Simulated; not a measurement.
# Rb2Te2Au2, a composed functional: a self-consistent calculation at fixed positions

Program: an electronic-structure code (development build), plane waves with its own PAW datasets. The cell is a slab in vacuum. It was generated, and needn't be a real material.

## Input

Lengths are in Å, energies in eV and positions fractional. Keys for the starting density, mixing and convergence are left out.

```yaml
crystal:
  lattice:
    - [4.653539, 0.0, 0.0]
    - [-2.332574, 4.012599, 0.0]
    - [0.0, 0.0, 20.633555]
  atoms:
    - { symbol: Rb, position: [0.006838, 0.010546, 0.182558] }
    - { symbol: Rb, position: [0.999711, 0.982282, 0.442956] }
    - { symbol: Te, position: [0.311893, 0.652245, 0.063434] }
    - { symbol: Te, position: [0.668841, 0.329053, 0.309318] }
    - { symbol: Au, position: [0.340199, 0.680233, 0.30809] }
    - { symbol: Au, position: [0.672363, 0.341996, 0.064663] }
kpoints:
  mp_grid: { grid: [5, 5, 1], shift: [0.0, 0.0, 0.0] }
magnetization:
  spin_polarized: false
scf:
  occupations: { method: methfessel_paxton, width: 0.0497 }
  lower_state_search: "off"
hamiltonian:
  pseudopotentials: { kind: paw }
  xc: { exchange: { pbe: 0.77, rpbe: 0.23 }, correlation: lda }
basis:
  ecutwfc: 420
```

## Result

- Free energy: -47199.1933 eV per cell, -7866.5322 eV per atom (its zero depends on the PAW datasets)
- Energy extrapolated to zero smearing: -47199.1922 eV per cell
- Valence electrons: 88
- k-points at the start of the run: 13
- Spin: not polarised

Electrons near each atom are the smooth valence density's integral over a sphere (radii in Å: Rb 1.40, Te 1.40, Au 1.40). The spheres may overlap, only waves up to 11 Å⁻¹ are summed, and the values aren't ionic charges.

| Atom | Electrons |
|---|---|
| Rb 1 | 7.49 |
| Rb 2 | 7.44 |
| Te 3 | 14.21 |
| Te 4 | 14.25 |
| Au 5 | 17.94 |
| Au 6 | 17.89 |

Long-wave Fourier components of the smooth valence density, as its integral over the cell times exp(-iG·r), in electrons:

| h k l | d, Å | Re | Im |
|---|---|---|---|
| 0 0 1 | 20.634 | 14.8 | -56.9 |
| 0 0 2 | 10.317 | -0.92 | -2.32 |
| 0 0 3 | 6.878 | 28.7 | -19.6 |
| 0 0 4 | 5.158 | 1.51 | -44.8 |
| 0 0 5 | 4.127 | -30.5 | -19.0 |
| 1 -1 0 | 4.028 | -16.1 | -0.94 |
| 1 0 0 | 4.023 | -13.4 | -0.28 |
| 0 1 0 | 4.013 | -15.1 | 0.52 |
| 1 -1 1 | 3.954 | -9.00 | 8.50 |
| 1 -1 -1 | 3.954 | -10.8 | -13.7 |
| 1 0 1 | 3.949 | -9.47 | 12.0 |
| 1 0 -1 | 3.949 | -7.01 | -7.56 |
| 0 1 1 | 3.939 | -10.5 | 5.61 |
| 0 1 -1 | 3.939 | -13.4 | -13.3 |

This state isn't known to be the ground state.
